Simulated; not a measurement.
# Cs2Au2S2, r2SCAN: a self-consistent calculation at fixed positions

Program: an electronic-structure code (development build), plane waves with its own PAW datasets. The cell is a known structure type with other elements put in, then strained and with its atoms displaced. It was generated, and needn't be a real material.

## Input

Lengths are in Å, energies in eV and positions fractional. Keys for the starting density, mixing and convergence are left out.

```yaml
crystal:
  lattice:
    - [3.377868, 4.16936, 0.010105]
    - [3.407634, -4.1937, -0.005115]
    - [-0.004958, -0.012364, -6.713199]
  atoms:
    - { symbol: Cs, position: [0.376681, 0.61989, 0.750158] }
    - { symbol: Cs, position: [0.609837, 0.361582, 0.259476] }
    - { symbol: Au, position: [0.997005, 0.995888, 0.995091] }
    - { symbol: Au, position: [0.998187, 0.993822, 0.501212] }
    - { symbol: S, position: [0.801882, 0.198471, 0.758032] }
    - { symbol: S, position: [0.193748, 0.791541, 0.252573] }
kpoints:
  mp_grid: { grid: [4, 4, 3], shift: [0.5, 0.0, 0.0] }
magnetization:
  spin_polarized: false
scf:
  occupations: { method: cold, width: 0.058 }
  lower_state_search: "off"
hamiltonian:
  pseudopotentials: { kind: paw }
  xc: r2scan
basis:
  ecutwfc: 500
```

## Result

- Free energy: -39515.8270 eV per cell, -6585.9712 eV per atom (its zero depends on the PAW datasets)
- Energy extrapolated to zero smearing: -39515.8270 eV per cell
- Valence electrons: 68
- k-points at the start of the run: 24
- Spin: not polarised

Electrons near each atom are the smooth valence density's integral over a sphere (radii in Å: Cs 1.40, Au 1.40, S 1.32). The spheres may overlap, only waves up to 11 Å⁻¹ are summed, and the values aren't ionic charges.

| Atom | Electrons |
|---|---|
| Cs 1 | 6.69 |
| Cs 2 | 6.69 |
| Au 3 | 17.93 |
| Au 4 | 17.89 |
| S 5 | 5.43 |
| S 6 | 5.39 |

Long-wave Fourier components of the smooth valence density, as the integral over the cell of the density times exp(-iG·r), in electrons:

| h k l | d, Å | Re | Im |
|---|---|---|---|
| 0 0 1 | 6.713 | -0.24 | 0.66 |
| 0 1 0 | 5.288 | 26.6 | 0.65 |
| 1 0 0 | 5.251 | 26.4 | 0.15 |
| 1 -1 0 | 4.181 | 23.0 | -0.39 |
| 0 1 1 | 4.156 | 0.80 | 0.17 |
| 0 1 -1 | 4.152 | -0.34 | -0.61 |
| 1 0 -1 | 4.143 | 1.28 | -0.55 |
| 1 0 1 | 4.129 | -0.77 | 0.90 |
| 1 -1 -1 | 3.555 | 11.8 | -0.07 |
| 1 -1 1 | 3.543 | -11.9 | 1.36 |
| 1 1 0 | 3.393 | 39.2 | 2.23 |
| 0 0 2 | 3.357 | 11.9 | 1.48 |
| 1 1 -1 | 3.030 | -0.79 | -0.62 |
| 1 1 1 | 3.026 | 0.59 | 0.41 |

This state isn't known to be the ground state.
